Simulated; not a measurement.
# Na4Ag2Ru2, r2SCAN: a self-consistent calculation at fixed positions

Program: an electronic-structure code (development build), plane waves with its own PAW datasets. The cell is a known structure type with other elements put in, at an estimated volume. It was generated, and needn't be a real material.

## Input

Lengths are in Å, energies in eV and positions fractional. Keys for the starting density, mixing and convergence are left out.

```yaml
crystal:
  lattice:
    - [4.434027, 3.771213, 0.0]
    - [4.434027, -3.771213, 0.0]
    - [0.0, 0.0, -5.509607]
  atoms:
    - { symbol: Na, position: [0.6752, 0.9706, 0.75] }
    - { symbol: Na, position: [0.3248, 0.0294, 0.25] }
    - { symbol: Na, position: [0.9706, 0.6752, 0.25] }
    - { symbol: Na, position: [0.0294, 0.3248, 0.75] }
    - { symbol: Ag, position: [0.5, 0.5, 0.0] }
    - { symbol: Ag, position: [0.5, 0.5, 0.5] }
    - { symbol: Ru, position: [0.2127, 0.7873, 0.75] }
    - { symbol: Ru, position: [0.7873, 0.2127, 0.25] }
kpoints:
  mp_grid: { grid: [3, 3, 3], shift: [0.5, 0.5, 0.0] }
magnetization:
  spin_polarized: false
scf:
  occupations: { method: fermi_dirac, width: 0.1236 }
  lower_state_search: "off"
hamiltonian:
  pseudopotentials: { kind: paw }
  xc: r2scan
basis:
  ecutwfc: 500
```

## Result

- Free energy: -32936.8161 eV per cell, -4117.1020 eV per atom (its zero depends on the PAW datasets)
- Energy extrapolated to zero smearing: -32936.4771 eV per cell
- Valence electrons: 106
- k-points at the start of the run: 8
- Spin: not polarised

Electrons near each atom are the smooth valence density's integral over a sphere (radii in Å: Na 1.40, Ag 1.40, Ru 1.40). The spheres may overlap, only waves up to 11 Å⁻¹ are summed, and the values aren't ionic charges.

| Atom | Electrons |
|---|---|
| Na 1 | 8.29 |
| Na 2 | 8.29 |
| Na 3 | 8.29 |
| Na 4 | 8.29 |
| Ag 5 | 18.18 |
| Ag 6 | 18.18 |
| Ru 7 | 14.92 |
| Ru 8 | 14.92 |

Long-wave Fourier components of the smooth valence density, as its integral over the cell times exp(-iG·r), in electrons:

| h k l | d, Å | Re | Im |
|---|---|---|---|
| 0 1 0 | 5.745 | -18.7 | 0.00 |
| 1 0 0 | 5.745 | -18.7 | 0.00 |
| 1 1 0 | 4.434 | 37.9 | 0.00 |
| 0 1 1 | 3.977 | -12.8 | 0.00 |
| 0 1 -1 | 3.977 | 12.8 | 0.00 |
| 1 0 1 | 3.977 | 12.8 | 0.00 |
| 1 0 -1 | 3.977 | -12.8 | 0.00 |
| 1 -1 0 | 3.771 | 0.20 | 0.00 |
| 1 -1 1 | 3.112 | -16.9 | 0.00 |
| 1 -1 -1 | 3.112 | 16.9 | 0.00 |
| 0 2 0 | 2.873 | 12.3 | 0.00 |
| 2 0 0 | 2.873 | 12.3 | 0.00 |
| 0 0 2 | 2.755 | -19.9 | 0.00 |
| 1 2 0 | 2.752 | -34.5 | 0.00 |

This state isn't known to be the ground state.
